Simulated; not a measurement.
# Ta2O7SrLi2, a composed functional: a self-consistent calculation at fixed positions

Program: an electronic-structure code (development build), plane waves with its own PAW datasets. The cell is disordered. It was generated, and needn't be a real material.

## Input

Lengths are in Å, energies in eV and positions fractional. Keys for the starting density, mixing and convergence are left out.

```yaml
crystal:
  lattice:
    - [4.553139, 1.192952, 0.242055]
    - [0.581308, 5.815092, -0.084785]
    - [-0.991596, -0.30788, 5.458372]
  atoms:
    - { symbol: Ta, position: [0.715695, 0.6495, 0.735245] }
    - { symbol: Ta, position: [0.131447, 0.181558, 0.483077] }
    - { symbol: O, position: [0.587062, 0.219108, 0.713732] }
    - { symbol: O, position: [0.107576, 0.483438, 0.22822] }
    - { symbol: O, position: [0.127363, 0.352798, 0.917766] }
    - { symbol: O, position: [0.007324, 0.834909, 0.526327] }
    - { symbol: O, position: [0.758777, 0.996194, 0.30671] }
    - { symbol: O, position: [0.321363, 0.586307, 0.47824] }
    - { symbol: Sr, position: [0.123928, 0.942292, 0.961128] }
    - { symbol: O, position: [0.278287, 0.470861, 0.729122] }
    - { symbol: Li, position: [0.575317, 0.300115, 0.090842] }
    - { symbol: Li, position: [0.657957, 0.675657, 0.252304] }
kpoints:
  mp_grid: { grid: [4, 4, 4], shift: [0.0, 0.0, 0.0] }
magnetization:
  spin_polarized: false
scf:
  occupations: { method: fermi_dirac }
  lower_state_search: "off"
hamiltonian:
  pseudopotentials: { kind: paw }
  xc: { exchange: pbe, correlation: pbe }
basis:
  ecutwfc: 420
```

## Result

- Free energy: -27770.3796 eV per cell, -2314.1983 eV per atom (its zero depends on the PAW datasets)
- Energy extrapolated to zero smearing: -27770.2456 eV per cell
- Valence electrons: 84
- k-points at the start of the run: 36
- Spin: not polarised

Electrons near each atom are the smooth valence density's integral over a sphere (radii in Å: Ta 1.40, O 0.95, Sr 1.40, Li 1.40). The spheres may overlap, only waves up to 11 Å⁻¹ are summed, and the values aren't ionic charges.

| Atom | Electrons |
|---|---|
| Ta 1 | 10.96 |
| Ta 2 | 10.86 |
| O 3 | 5.51 |
| O 4 | 5.50 |
| O 5 | 5.60 |
| O 6 | 5.53 |
| O 7 | 5.53 |
| O 8 | 5.54 |
| Sr 9 | 8.27 |
| O 10 | 5.60 |
| Li 11 | 3.03 |
| Li 12 | 3.15 |

Long-wave Fourier components of the smooth valence density, as its integral over the cell times exp(-iG·r), in electrons:

| h k l | d, Å | Re | Im |
|---|---|---|---|
| 0 0 1 | 5.500 | -10.8 | 10.2 |
| 0 1 0 | 5.476 | -5.95 | -2.16 |
| 1 0 0 | 4.391 | 11.1 | -8.27 |
| 1 1 0 | 4.191 | -3.50 | 6.38 |
| 0 1 -1 | 3.967 | -0.54 | 4.92 |
| 0 1 1 | 3.800 | -1.11 | -8.31 |
| 1 0 -1 | 3.638 | -0.84 | 6.56 |
| 1 1 -1 | 3.586 | -4.75 | -3.04 |
| 1 0 1 | 3.257 | -0.77 | -3.83 |
| 1 1 1 | 3.128 | -0.09 | -3.30 |
| 1 -1 0 | 2.969 | 13.3 | 6.49 |
| 1 2 0 | 2.787 | 11.7 | 2.27 |
| 0 0 2 | 2.750 | -2.23 | 2.59 |
| 0 2 0 | 2.738 | 1.94 | -2.84 |

This state isn't known to be the ground state.
